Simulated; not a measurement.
# AgI2, PBE: a self-consistent calculation at fixed positions

Program: an electronic-structure code (development build), plane waves with its own PAW datasets. The cell is a known structure type with other elements put in, then strained and with its atoms displaced. It was generated, and needn't be a real material.

## Input

Lengths are in Å, energies in eV and positions fractional. Keys for the starting density, mixing and convergence are left out.

```yaml
crystal:
  lattice:
    - [2.063937, 3.632528, 0.011736]
    - [-2.048182, 3.623432, -0.011727]
    - [0.037921, 8.0e-06, 6.858915]
  atoms:
    - { symbol: Ag, position: [0.004309, 0.936408, 0.976901] }
    - { symbol: I, position: [0.353647, 0.348346, 0.272016] }
    - { symbol: I, position: [0.676216, 0.685886, 0.75379] }
kpoints:
  mp_grid: { grid: [5, 5, 3], shift: [0.0, 0.5, 0.5] }
magnetization:
  spin_polarized: false
scf:
  occupations: { method: fermi_dirac }
  lower_state_search: "off"
hamiltonian:
  pseudopotentials: { kind: paw }
  xc: pbe
basis:
  ecutwfc: 420
```

## Result

- Free energy: -22616.3721 eV per cell, -7538.7907 eV per atom (its zero depends on the PAW datasets)
- Energy extrapolated to zero smearing: -22616.2970 eV per cell
- Valence electrons: 53
- k-points at the start of the run: 38
- Spin: not polarised

Electrons near each atom are the smooth valence density's integral over a sphere (radii in Å: Ag 1.40, I 1.40). The spheres may overlap, only waves up to 11 Å⁻¹ are summed, and the values aren't ionic charges.

| Atom | Electrons |
|---|---|
| Ag 1 | 17.96 |
| I 2 | 14.99 |
| I 3 | 15.07 |

Long-wave Fourier components of the smooth valence density, as its integral over the cell times exp(-iG·r), in electrons:

| h k l | d, Å | Re | Im |
|---|---|---|---|
| 0 0 1 | 6.859 | 15.4 | 2.62 |
| 1 1 0 | 3.628 | 2.18 | 7.39 |
| 1 0 0 | 3.584 | 1.89 | 0.77 |
| 0 1 0 | 3.571 | 1.74 | 6.67 |
| 0 0 2 | 3.429 | -8.82 | 7.56 |
| 1 1 -1 | 3.207 | -5.08 | 5.17 |
| 1 1 1 | 3.207 | 29.9 | 1.20 |
| 1 0 1 | 3.189 | -4.04 | 4.58 |
| 0 1 -1 | 3.180 | 31.7 | 2.79 |
| 1 0 -1 | 3.164 | 31.4 | -2.49 |
| 0 1 1 | 3.155 | -6.28 | 10.1 |
| 1 1 -2 | 2.492 | 20.5 | 0.51 |
| 1 1 2 | 2.492 | 14.5 | 4.47 |
| 1 0 2 | 2.490 | 20.5 | 0.18 |

This state isn't known to be the ground state.
